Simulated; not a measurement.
# URu3B2, PBE0: a self-consistent calculation at fixed positions

Program: an electronic-structure code (development build), plane waves with its own PAW datasets. The cell matches entry 1510825 of the Crystallography Open Database, at 1.012 times its volume per atom.

## Input

Lengths are in Å, energies in eV and positions fractional. Keys for the starting density, mixing and convergence are left out.

```yaml
crystal:
  lattice:
    - [5.498394, 0.0, 0.0]
    - [-2.749197, 4.761754, 0.0]
    - [0.0, 0.0, 2.972105]
  atoms:
    - { symbol: U, position: [0.0, 0.0, 0.0], spin: -2.0 }
    - { symbol: Ru, position: [0.5, 0.0, 0.5], spin: 2.0 }
    - { symbol: Ru, position: [0.5, 0.5, 0.5], spin: -2.0 }
    - { symbol: Ru, position: [0.0, 0.5, 0.5], spin: -2.0 }
    - { symbol: B, position: [0.3333, 0.6667, 0.0] }
    - { symbol: B, position: [0.6666, 0.3333, 0.0] }
kpoints:
  mp_grid: { grid: [4, 4, 6], shift: [0, 0, 0] }
magnetization:
  spin_polarized: true
scf:
  occupations: { method: fermi_dirac }
hamiltonian:
  pseudopotentials: { kind: paw }
  xc: pbe0
basis:
  ecutwfc: 420
```

## Result

- Free energy: -32041.4901 eV per cell, -5340.2483 eV per atom (its zero depends on the PAW datasets)
- Energy extrapolated to zero smearing: -32041.4816 eV per cell
- Valence electrons: 68
- k-points at the start of the run: 28
- Spin: collinear
- Total spin moment of the cell: about -1.5 μB

Electrons near each atom are the smooth valence density's integral over a sphere (radii in Å: U 1.40, Ru 1.40, B 1.15). The spheres may overlap, only waves up to 11 Å⁻¹ are summed, and the values aren't ionic charges. The spin moments are the program's own, from other spheres that don't overlap.

| Atom | Electrons | Spin moment, μB |
|---|---|---|
| U 1 | 10.91 | -1.93 |
| Ru 2 | 15.64 | 0.23 |
| Ru 3 | 15.63 | 0.26 |
| Ru 4 | 15.63 | 0.26 |
| B 5 | 3.22 | -0.02 |
| B 6 | 3.22 | -0.02 |

Long-wave Fourier components of the smooth valence density, as the integral over the cell of the density times exp(-iG·r), in electrons:

| h k l | d, Å | Re | Im |
|---|---|---|---|
| 0 1 0 | 4.762 | -5.81 | 0.00 |
| 1 0 0 | 4.762 | -5.82 | 0.00 |
| 1 -1 0 | 4.762 | -5.81 | 0.00 |
| 0 0 1 | 2.972 | -20.8 | 0.00 |
| 1 1 0 | 2.749 | -2.09 | 0.00 |
| 1 -2 0 | 2.749 | -2.09 | 0.00 |
| 2 -1 0 | 2.749 | -2.09 | 0.00 |
| 0 1 1 | 2.521 | 10.8 | 0.00 |
| 0 1 -1 | 2.521 | 10.7 | 0.00 |
| 1 0 1 | 2.521 | 10.8 | 0.00 |
| 1 0 -1 | 2.521 | 10.7 | 0.00 |
| 1 -1 1 | 2.521 | 10.7 | 0.00 |
| 1 -1 -1 | 2.521 | 10.8 | 0.00 |
| 0 2 0 | 2.381 | 24.8 | 0.00 |

This state isn't known to be the ground state. An open f shell has many self-consistent states, and a run often ends in a higher one.
